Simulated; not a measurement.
# Zr4Ru8, PBE: a self-consistent calculation at fixed positions

Program: an electronic-structure code (development build), plane waves with its own PAW datasets. The cell is a slab in vacuum. It was generated, and needn't be a real material.

## Input

Lengths are in Å, energies in eV and positions fractional. Keys for the starting density, mixing and convergence are left out.

```yaml
crystal:
  lattice:
    - [5.19949, 0.0, 0.0]
    - [0.064214, -8.360529, 0.0]
    - [0.0, 0.0, 16.468962]
  atoms:
    - { symbol: Zr, position: [0.24447, 0.064789, 0.055753] }
    - { symbol: Zr, position: [0.342631, 0.539721, 0.242956] }
    - { symbol: Zr, position: [0.244808, 0.462005, 0.030938] }
    - { symbol: Zr, position: [0.316303, 0.958195, 0.243468] }
    - { symbol: Ru, position: [0.732394, 0.25481, 0.05205] }
    - { symbol: Ru, position: [0.01293, 0.755652, 0.09356] }
    - { symbol: Ru, position: [0.038129, 0.245007, 0.18526] }
    - { symbol: Ru, position: [0.785341, 0.757828, 0.254628] }
    - { symbol: Ru, position: [0.536734, 0.255795, 0.186663] }
    - { symbol: Ru, position: [0.475281, 0.751499, 0.102957] }
    - { symbol: Ru, position: [0.754758, 0.01656, 0.147504] }
    - { symbol: Ru, position: [0.791625, 0.503074, 0.145851] }
kpoints:
  mp_grid: { grid: [4, 2, 1], shift: [0.0, 0.5, 0.0] }
magnetization:
  spin_polarized: false
scf:
  occupations: { method: fermi_dirac }
  lower_state_search: "off"
hamiltonian:
  pseudopotentials: { kind: paw }
  xc: pbe
basis:
  ecutwfc: 420
```

## Result

- Free energy: -63754.1241 eV per cell, -5312.8437 eV per atom (its zero depends on the PAW datasets)
- Energy extrapolated to zero smearing: -63753.8058 eV per cell
- Valence electrons: 176
- k-points at the start of the run: 4
- Spin: not polarised

Electrons near each atom are the smooth valence density's integral over a sphere (radii in Å: Zr 1.40, Ru 1.40). The spheres may overlap, only waves up to 11 Å⁻¹ are summed, and the values aren't ionic charges.

| Atom | Electrons |
|---|---|
| Zr 1 | 9.89 |
| Zr 2 | 9.85 |
| Zr 3 | 9.77 |
| Zr 4 | 9.85 |
| Ru 5 | 15.16 |
| Ru 6 | 15.10 |
| Ru 7 | 15.23 |
| Ru 8 | 14.86 |
| Ru 9 | 15.44 |
| Ru 10 | 15.10 |
| Ru 11 | 15.33 |
| Ru 12 | 15.18 |

Long-wave Fourier components of the smooth valence density, as its integral over the cell times exp(-iG·r), in electrons:

| h k l | d, Å | Re | Im |
|---|---|---|---|
| 0 0 1 | 16.469 | 94.7 | -122 |
| 0 1 0 | 8.361 | 0.27 | -2.60 |
| 0 0 2 | 8.235 | -25.2 | -99.4 |
| 0 1 1 | 7.455 | 1.29 | -10.8 |
| 0 1 -1 | 7.455 | -3.31 | -6.52 |
| 0 1 2 | 5.867 | -9.98 | -8.11 |
| 0 1 -2 | 5.867 | 4.29 | -3.90 |
| 0 0 3 | 5.490 | -39.8 | -19.0 |
| 1 0 0 | 5.199 | -2.69 | 15.6 |
| 1 0 1 | 4.958 | 17.0 | 10.9 |
| 1 0 -1 | 4.958 | -13.8 | 3.84 |
| 0 1 3 | 4.589 | -1.99 | 6.45 |
| 0 1 -3 | 4.589 | -4.60 | 9.22 |
| 1 1 0 | 4.431 | 2.24 | 2.12 |

This state isn't known to be the ground state.
